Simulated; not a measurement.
# B3Pt9Li3, PBE: a self-consistent calculation at fixed positions

Program: an electronic-structure code (development build), plane waves with its own PAW datasets. The cell is a slab in vacuum. It was generated, and needn't be a real material.

## Input

Lengths are in Å, energies in eV and positions fractional. Keys for the starting density, mixing and convergence are left out.

```yaml
crystal:
  lattice:
    - [2.814093, 0.0, 0.0]
    - [0.129649, 9.268281, 0.0]
    - [0.0, 0.0, 17.071425]
  atoms:
    - { symbol: B, position: [0.535631, 0.013807, 0.052129] }
    - { symbol: B, position: [0.961235, 0.514571, 0.198934] }
    - { symbol: B, position: [0.04935, 0.046881, 0.353211] }
    - { symbol: Pt, position: [0.541609, 0.74093, 0.200417] }
    - { symbol: Pt, position: [0.411019, 0.456783, 0.110686] }
    - { symbol: Pt, position: [0.543269, 0.489969, 0.288262] }
    - { symbol: Pt, position: [0.517738, 0.203342, 0.357385] }
    - { symbol: Pt, position: [0.563363, 0.955227, 0.43106] }
    - { symbol: Pt, position: [0.573371, 0.948925, 0.268597] }
    - { symbol: Li, position: [0.035153, 0.728532, 0.3525] }
    - { symbol: Li, position: [0.062997, 0.699827, 0.017714] }
    - { symbol: Li, position: [0.97682, 0.205314, 0.206412] }
    - { symbol: Pt, position: [0.97014, 0.940549, 0.116214] }
    - { symbol: Pt, position: [0.028061, 0.270814, 0.026625] }
    - { symbol: Pt, position: [0.916852, 0.464776, 0.422485] }
kpoints:
  mp_grid: { grid: [6, 2, 1], shift: [0.5, 0.0, 0.0] }
magnetization:
  spin_polarized: false
scf:
  occupations: { method: fermi_dirac }
  lower_state_search: "off"
hamiltonian:
  pseudopotentials: { kind: paw }
  xc: pbe
basis:
  ecutwfc: 420
```

## Result

- Free energy: -113786.0736 eV per cell, -7585.7382 eV per atom (its zero depends on the PAW datasets)
- Energy extrapolated to zero smearing: -113785.9427 eV per cell
- Valence electrons: 180
- k-points at the start of the run: 6
- Spin: not polarised

Electrons near each atom are the smooth valence density's integral over a sphere (radii in Å: B 1.15, Pt 1.40, Li 1.40). The spheres may overlap, only waves up to 11 Å⁻¹ are summed, and the values aren't ionic charges.

| Atom | Electrons |
|---|---|
| B 1 | 3.24 |
| B 2 | 3.27 |
| B 3 | 3.58 |
| Pt 4 | 17.29 |
| Pt 5 | 17.17 |
| Pt 6 | 17.28 |
| Pt 7 | 17.27 |
| Pt 8 | 17.12 |
| Pt 9 | 17.42 |
| Li 10 | 2.76 |
| Li 11 | 2.37 |
| Li 12 | 2.56 |
| Pt 13 | 17.50 |
| Pt 14 | 16.80 |
| Pt 15 | 16.83 |

Long-wave Fourier components of the smooth valence density, as the integral over the cell of the density times exp(-iG·r), in electrons:

| h k l | d, Å | Re | Im |
|---|---|---|---|
| 0 0 1 | 17.071 | 4.41 | -119 |
| 0 1 0 | 9.268 | 2.24 | -7.50 |
| 0 0 2 | 8.536 | -8.71 | 6.07 |
| 0 1 1 | 8.145 | 1.30 | -3.00 |
| 0 1 -1 | 8.145 | -10.4 | 0.82 |
| 0 1 2 | 6.279 | 16.2 | -21.4 |
| 0 1 -2 | 6.279 | -17.8 | -27.0 |
| 0 0 3 | 5.691 | 12.5 | -36.9 |
| 0 1 3 | 4.849 | -22.8 | -33.6 |
| 0 1 -3 | 4.849 | 19.4 | -32.5 |
| 0 2 0 | 4.634 | 33.7 | 30.5 |
| 0 2 1 | 4.472 | -2.57 | -19.5 |
| 0 2 -1 | 4.472 | -36.5 | 32.2 |
| 0 0 4 | 4.268 | -10.4 | -1.87 |

This state isn't known to be the ground state.
